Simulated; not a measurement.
# Ru2Cr2S4, PBE +U: a self-consistent calculation at fixed positions

Program: an electronic-structure code (development build), plane waves with its own PAW datasets. The cell is a known structure type with other elements put in, at an estimated volume. It was generated, and needn't be a real material.

## Input

Lengths are in Å, energies in eV and positions fractional. Keys for the starting density, mixing and convergence are left out.

```yaml
crystal:
  lattice:
    - [0.0, 5.51160021, 0.0]
    - [5.51160021, 0.0, 0.0]
    - [2.75580061, 2.75580061, -4.92329931]
  atoms:
    - { symbol: Ru, position: [0.0, 0.0, 0.0], spin: 2.0 }
    - { symbol: Ru, position: [0.75, 0.25, 0.5], spin: 2.0 }
    - { symbol: Cr, position: [0.5, 0.5, 0.0], spin: 3.0 }
    - { symbol: Cr, position: [0.25, 0.75, 0.5], spin: -3.0 }
    - { symbol: S, position: [0.375, 0.405, 0.75] }
    - { symbol: S, position: [0.595, 0.125, 0.25] }
    - { symbol: S, position: [0.875, 0.845, 0.75] }
    - { symbol: S, position: [0.155, 0.625, 0.25] }
kpoints:
  mp_grid: { grid: [4, 4, 4], shift: [0.0, 0.0, 0.0] }
magnetization:
  spin_polarized: true
scf:
  occupations: { method: gaussian, width: 0.0957 }
hamiltonian:
  pseudopotentials: { kind: paw }
  xc: pbe
  hubbard:
    projectors: all-electron-ortho-atomic
    sites:
      - { species: Cr, l: d, u_eff: 6.48 }
      - { species: Ru, l: d, u_eff: 3.84 }
      - { species: S, l: p, u_eff: 0.0 }
    v: [{ species: [Cr, S], l: [d, p], v: 1.02, r_cut: 2.652 }]
basis:
  ecutwfc: 420
```

## Result

- Free energy: -22109.6043 eV per cell, -2763.7005 eV per atom (its zero depends on the PAW datasets)
- Energy extrapolated to zero smearing: -22109.5990 eV per cell
- Valence electrons: 84
- k-points at the start of the run: 14
- Spin: collinear
- Total spin moment of the cell: about -6.0 μB

Electrons near each atom are the smooth valence density's integral over a sphere (radii in Å: Ru 1.40, Cr 1.40, S 1.32). The spheres may overlap, only waves up to 11 Å⁻¹ are summed, and the values aren't ionic charges. The spin moments are the program's own, from other spheres that don't overlap.

| Atom | Electrons | Spin moment, μB |
|---|---|---|
| Ru 1 | 14.99 | -1.54 |
| Ru 2 | 15.01 | 2.03 |
| Cr 3 | 13.79 | -3.14 |
| Cr 4 | 13.79 | -3.11 |
| S 5 | 5.68 | 0.21 |
| S 6 | 5.68 | 0.21 |
| S 7 | 5.68 | 0.21 |
| S 8 | 5.68 | 0.21 |

Long-wave Fourier components of the smooth valence density, as its integral over the cell times exp(-iG·r), in electrons:

| h k l | d, Å | Re | Im |
|---|---|---|---|
| 0 1 0 | 4.809 | 0.05 | -0.08 |
| 1 0 0 | 4.809 | 0.05 | 0.08 |
| 0 1 1 | 4.809 | 0.05 | 0.08 |
| 1 0 1 | 4.809 | 0.05 | -0.08 |
| 1 1 1 | 3.897 | -0.07 | 0.00 |
| 1 -1 0 | 3.897 | -0.07 | 0.00 |
| 1 1 0 | 3.056 | 38.5 | 10.7 |
| 1 1 2 | 3.056 | 38.5 | -10.7 |
| 1 -1 1 | 3.056 | 38.5 | 10.7 |
| 1 -1 -1 | 3.056 | 38.5 | -10.7 |
| 0 1 2 | 2.820 | 0.70 | -0.75 |
| 0 1 -1 | 2.820 | 0.70 | 0.75 |
| 1 0 2 | 2.820 | 0.70 | 0.75 |
| 1 0 -1 | 2.820 | 0.70 | -0.75 |

This state isn't known to be the ground state.
